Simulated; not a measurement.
# F3Ta, a composed functional: a self-consistent calculation at fixed positions

Program: an electronic-structure code (development build), plane waves with its own PAW datasets. The cell is a crystal's, with a point defect. It was generated, and needn't be a real material.

## Input

Lengths are in Å, energies in eV and positions fractional. Keys for the starting density, mixing and convergence are left out.

```yaml
crystal:
  lattice:
    - [3.991853, -0.001251, -0.001819]
    - [-0.001251, 3.993493, -0.001972]
    - [-0.001819, -0.001972, 3.994916]
  atoms:
    - { symbol: F, position: [0.995111, 0.049113, 0.021897] }
    - { symbol: Ta, position: [0.505312, 0.02626, 0.003249] }
    - { symbol: F, position: [0.019641, 0.433446, 0.987681] }
    - { symbol: F, position: [0.036029, 0.004876, 0.490527] }
kpoints:
  mp_grid: { grid: [3, 3, 3], shift: [0, 0, 0] }
magnetization:
  spin_polarized: false
scf:
  occupations: { method: fermi_dirac, width: 0.0873 }
hamiltonian:
  pseudopotentials: { kind: paw }
  xc: { preset: r2scan0, exx: 0.08 }
basis:
  ecutwfc: 500
```

## Result

The hybrid ran on the mesh above. Its free energy and density were then corrected to a 5×5×5 mesh, by adding the change that an r2SCAN run showed between the two meshes.

- Free energy: -12361.8686 eV per cell, -3090.4672 eV per atom (its zero depends on the PAW datasets)
- Valence electrons: 34
- k-points at the start of the run: 14
- Spin: not polarised

Electrons near each atom are the smooth valence density's integral over a sphere (radii in Å: F 0.96, Ta 1.40). The spheres may overlap, only waves up to 11 Å⁻¹ are summed, and the values aren't ionic charges.

| Atom | Electrons |
|---|---|
| F 1 | 6.96 |
| Ta 2 | 10.71 |
| F 3 | 6.75 |
| F 4 | 6.68 |

Long-wave Fourier components of the smooth valence density, as its integral over the cell times exp(-iG·r), in electrons:

| h k l | d, Å | Re | Im |
|---|---|---|---|
| 0 0 1 | 3.995 | 14.0 | -0.86 |
| 0 1 0 | 3.994 | 14.3 | -5.77 |
| 1 0 0 | 3.992 | 9.99 | -1.71 |
| 0 1 -1 | 2.826 | 0.82 | -2.99 |
| 1 0 -1 | 2.825 | -0.84 | 1.43 |
| 1 -1 0 | 2.824 | -0.34 | 2.59 |
| 0 1 1 | 2.823 | 0.62 | -5.96 |
| 1 0 1 | 2.822 | -0.78 | 0.47 |
| 1 1 0 | 2.822 | -0.79 | -3.03 |
| 1 1 -1 | 2.307 | -8.84 | 0.71 |
| 1 -1 1 | 2.306 | -8.72 | 3.06 |
| 1 -1 -1 | 2.306 | -8.60 | 5.17 |
| 1 1 1 | 2.304 | -9.00 | -1.48 |
| 0 0 2 | 1.998 | 15.1 | -0.14 |

This state isn't known to be the ground state.
